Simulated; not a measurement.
# CaF6Pd, LDA with spin-orbit coupling: a self-consistent calculation at fixed positions

Program: an electronic-structure code (development build), plane waves with its own PAW datasets. The cell is strained, with displaced atoms. It was generated, and needn't be a real material.

## Input

Lengths are in Å, energies in eV and positions fractional. Keys for the starting density, mixing and convergence are left out.

```yaml
crystal:
  lattice:
    - [2.54734, 4.371434, 0.052634]
    - [-2.571193, 4.385206, 0.012499]
    - [-2.525633, 1.50156, 4.768768]
  atoms:
    - { symbol: Ca, position: [0.475877, 0.001189, 0.47712] }
    - { symbol: F, position: [0.210847, 0.864274, 0.80376] }
    - { symbol: F, position: [0.928829, 0.410324, 0.79645] }
    - { symbol: F, position: [0.679541, 0.051132, 0.818192] }
    - { symbol: F, position: [0.771525, 0.153647, 0.146946] }
    - { symbol: F, position: [0.150353, 0.507784, 0.210446] }
    - { symbol: F, position: [0.336053, 0.93244, 0.159821] }
    - { symbol: Pd, position: [0.980021, 0.982541, 0.006043], spin: 1, spin_axis: [-0.4509, 0.26807, 0.85137] }
kpoints:
  mp_grid: { grid: [4, 5, 4], shift: [0.0, 0.5, 0.5] }
magnetization:
  noncollinear: true
  spin_orbit: true
scf:
  occupations: { method: fermi_dirac }
hamiltonian:
  pseudopotentials: { kind: paw_fr }
  xc: lda
basis:
  ecutwfc: 420
```

## Result

- Free energy: -13375.9815 eV per cell, -1671.9977 eV per atom (its zero depends on the PAW datasets)
- Energy extrapolated to zero smearing: -13375.9815 eV per cell
- Valence electrons: 70
- k-points at the start of the run: 80
- Spin: spinor wavefunctions, with every site's spin moment under 0.01 μB

Electrons near each atom are the smooth valence density's integral over a sphere (radii in Å: Ca 1.40, F 0.96, Pd 1.40). The spheres may overlap, only waves up to 11 Å⁻¹ are summed, and the values aren't ionic charges.

| Atom | Electrons |
|---|---|
| Ca 1 | 8.69 |
| F 2 | 6.90 |
| F 3 | 6.75 |
| F 4 | 6.93 |
| F 5 | 7.35 |
| F 6 | 6.81 |
| F 7 | 6.77 |
| Pd 8 | 21.81 |

Long-wave Fourier components of the smooth valence density, as its integral over the cell times exp(-iG·r), in electrons:

| h k l | d, Å | Re | Im |
|---|---|---|---|
| 0 0 1 | 4.777 | 22.7 | -0.29 |
| 1 0 0 | 4.238 | 12.5 | -1.39 |
| 0 1 1 | 4.224 | 11.6 | 0.83 |
| 1 1 0 | 4.170 | 9.30 | 2.04 |
| 0 1 0 | 3.778 | 27.0 | -1.35 |
| 1 1 1 | 3.761 | 25.7 | 5.06 |
| 1 0 -1 | 3.720 | 26.1 | 0.03 |
| 1 0 1 | 2.809 | 10.8 | 5.54 |
| 0 1 2 | 2.777 | 13.3 | 0.92 |
| 1 1 -1 | 2.753 | 14.1 | 1.95 |
| 1 -1 -1 | 2.559 | 1.77 | 3.44 |
| 1 2 1 | 2.542 | -0.73 | 1.45 |
| 2 1 0 | 2.529 | 4.27 | 4.80 |
| 1 1 2 | 2.415 | 5.16 | -2.12 |

This state isn't known to be the ground state.
